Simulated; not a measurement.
# Zr4I8, r2SCAN with spin-orbit coupling: a self-consistent calculation at fixed positions

Program: an electronic-structure code (development build), plane waves with its own PAW datasets. The cell is a crystal's, with a point defect. It was generated, and needn't be a real material.

## Input

Lengths are in Å, energies in eV and positions fractional. Keys for the starting density, mixing and convergence are left out.

```yaml
crystal:
  lattice:
    - [6.689799, -0.055116, -0.006149]
    - [-0.030228, 3.826655, 0.101694]
    - [-1.458225, 0.415966, 14.614411]
  atoms:
    - { symbol: Zr, position: [0.054142, 0.256773, 0.900506] }
    - { symbol: I, position: [0.933754, 0.73313, 0.109796] }
    - { symbol: I, position: [0.45815, 0.230886, 0.14141] }
    - { symbol: I, position: [0.536746, 0.732285, 0.84386] }
    - { symbol: Zr, position: [0.679432, 0.278194, 0.991518] }
    - { symbol: I, position: [0.321045, 0.752297, 0.001156] }
    - { symbol: Zr, position: [0.171793, 0.260854, 0.49482] }
    - { symbol: Zr, position: [0.811856, 0.782248, 0.494018] }
    - { symbol: I, position: [0.610994, 0.197576, 0.602626] }
    - { symbol: I, position: [0.361789, 0.743038, 0.378065] }
    - { symbol: I, position: [0.887842, 0.275105, 0.354541] }
    - { symbol: I, position: [0.114942, 0.748074, 0.648452] }
kpoints:
  mp_grid: { grid: [3, 5, 2], shift: [0.5, 0.0, 0.5] }
magnetization:
  noncollinear: true
  spin_orbit: true
scf:
  occupations: { method: fermi_dirac, width: 0.0178 }
hamiltonian:
  pseudopotentials: { kind: paw_fr }
  xc: r2scan
basis:
  ecutwfc: 500
```

## Result

- Free energy: -76891.2033 eV per cell, -6407.6003 eV per atom (its zero depends on the PAW datasets)
- Energy extrapolated to zero smearing: -76891.1992 eV per cell
- Valence electrons: 184
- k-points at the start of the run: 15
- Spin: spinor wavefunctions, with every site's spin moment under 0.01 μB

Electrons near each atom are the smooth valence density's integral over a sphere (radii in Å: Zr 1.40, I 1.40). The spheres may overlap, only waves up to 11 Å⁻¹ are summed, and the values aren't ionic charges.

| Atom | Electrons |
|---|---|
| Zr 1 | 9.92 |
| I 2 | 15.14 |
| I 3 | 15.28 |
| I 4 | 15.20 |
| Zr 5 | 10.06 |
| I 6 | 15.35 |
| Zr 7 | 10.10 |
| Zr 8 | 10.10 |
| I 9 | 15.21 |
| I 10 | 15.18 |
| I 11 | 15.26 |
| I 12 | 15.17 |

Long-wave Fourier components of the smooth valence density, as the integral over the cell of the density times exp(-iG·r), in electrons:

| h k l | d, Å | Re | Im |
|---|---|---|---|
| 0 0 1 | 14.597 | 1.64 | -4.59 |
| 0 0 2 | 7.299 | 40.0 | -3.11 |
| 1 0 0 | 6.656 | -6.65 | -3.70 |
| 1 0 -1 | 6.298 | -17.0 | 1.80 |
| 1 0 1 | 5.840 | -14.2 | -7.57 |
| 1 0 -2 | 5.182 | -0.28 | 0.07 |
| 0 0 3 | 4.866 | 9.29 | -5.96 |
| 1 0 2 | 4.691 | 4.52 | -3.97 |
| 1 0 -3 | 4.129 | 13.7 | -5.67 |
| 0 1 0 | 3.822 | -0.29 | 9.98 |
| 1 0 3 | 3.754 | 3.44 | -13.9 |
| 0 1 1 | 3.747 | -15.4 | 9.99 |
| 0 0 4 | 3.649 | -44.3 | -4.62 |
| 0 1 -1 | 3.649 | 5.91 | 5.29 |

A later search on this cell and these settings reached a state 11 meV per atom lower, so the state above isn't the ground state.
